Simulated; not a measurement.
# O2CF4, r2SCAN: a self-consistent calculation at fixed positions

Program: an electronic-structure code (development build), plane waves with its own PAW datasets. The system is an isolated atom, molecule or cluster in a periodic box.

## Input

Lengths are in Å, energies in eV and positions fractional. Keys for the starting density, mixing and convergence are left out.

```yaml
crystal:
  lattice:
    - [11.651632, 0.0, 0.0]
    - [0.0, 12.678351, 0.0]
    - [0.0, 0.0, 11.566306]
  atoms:
    - { symbol: O, position: [0.467402225, 0.569957654, 0.591675464] }
    - { symbol: C, position: [0.495538078, 0.4986636, 0.504836459] }
    - { symbol: O, position: [0.590389933, 0.431342846, 0.545329597] }
    - { symbol: F, position: [0.563136998, 0.632144167, 0.596776593] }
    - { symbol: F, position: [0.516532552, 0.547647525, 0.403223407] }
    - { symbol: F, position: [0.400270546, 0.434080293, 0.492182247] }
    - { symbol: F, position: [0.599729454, 0.367855833, 0.451424193] }
kpoints:
  mp_grid: { grid: [1, 1, 1], shift: [0.0, 0.0, 0.0] }
magnetization:
  spin_polarized: false
scf:
  occupations: { method: fermi_dirac, width: 0.03 }
  lower_state_search: "off"
hamiltonian:
  pseudopotentials: { kind: paw }
  xc: r2scan
basis:
  ecutwfc: 500
```

## Result

- Free energy: -4616.4951 eV per cell, -659.4993 eV per atom (its zero depends on the PAW datasets)
- Energy extrapolated to zero smearing: -4616.4951 eV per cell
- Valence electrons: 44
- k-points at the start of the run: 1
- Spin: not polarised

Electrons near each atom are the smooth valence density's integral over a sphere (radii in Å: O 0.95, C 1.06, F 0.96). The spheres may overlap, only waves up to 11 Å⁻¹ are summed, and the values aren't ionic charges.

| Atom | Electrons |
|---|---|
| O 1 | 5.92 |
| C 2 | 5.43 |
| O 3 | 5.86 |
| F 4 | 6.78 |
| F 5 | 6.85 |
| F 6 | 6.82 |
| F 7 | 6.81 |

Long-wave Fourier components of the smooth valence density, as its integral over the cell times exp(-iG·r), in electrons:

| h k l | d, Å | Re | Im |
|---|---|---|---|
| 0 1 0 | 12.678 | -36.6 | -0.76 |
| 1 0 0 | 11.652 | -38.7 | 5.22 |
| 0 0 1 | 11.566 | -38.9 | 2.53 |
| 1 1 0 | 8.579 | 33.4 | -3.78 |
| 1 -1 0 | 8.579 | 31.4 | -2.46 |
| 0 1 1 | 8.545 | 28.5 | 0.44 |
| 0 1 -1 | 8.545 | 36.5 | 3.69 |
| 1 0 1 | 8.209 | 33.8 | -6.70 |
| 1 0 -1 | 8.209 | 34.4 | -2.09 |
| 1 1 1 | 6.891 | -26.0 | 2.23 |
| 1 1 -1 | 6.891 | -33.3 | 1.64 |
| 1 -1 1 | 6.891 | -30.8 | 5.72 |
| 1 -1 -1 | 6.891 | -24.2 | 0.65 |
| 0 2 0 | 6.339 | 19.1 | 1.18 |

This state isn't known to be the ground state.
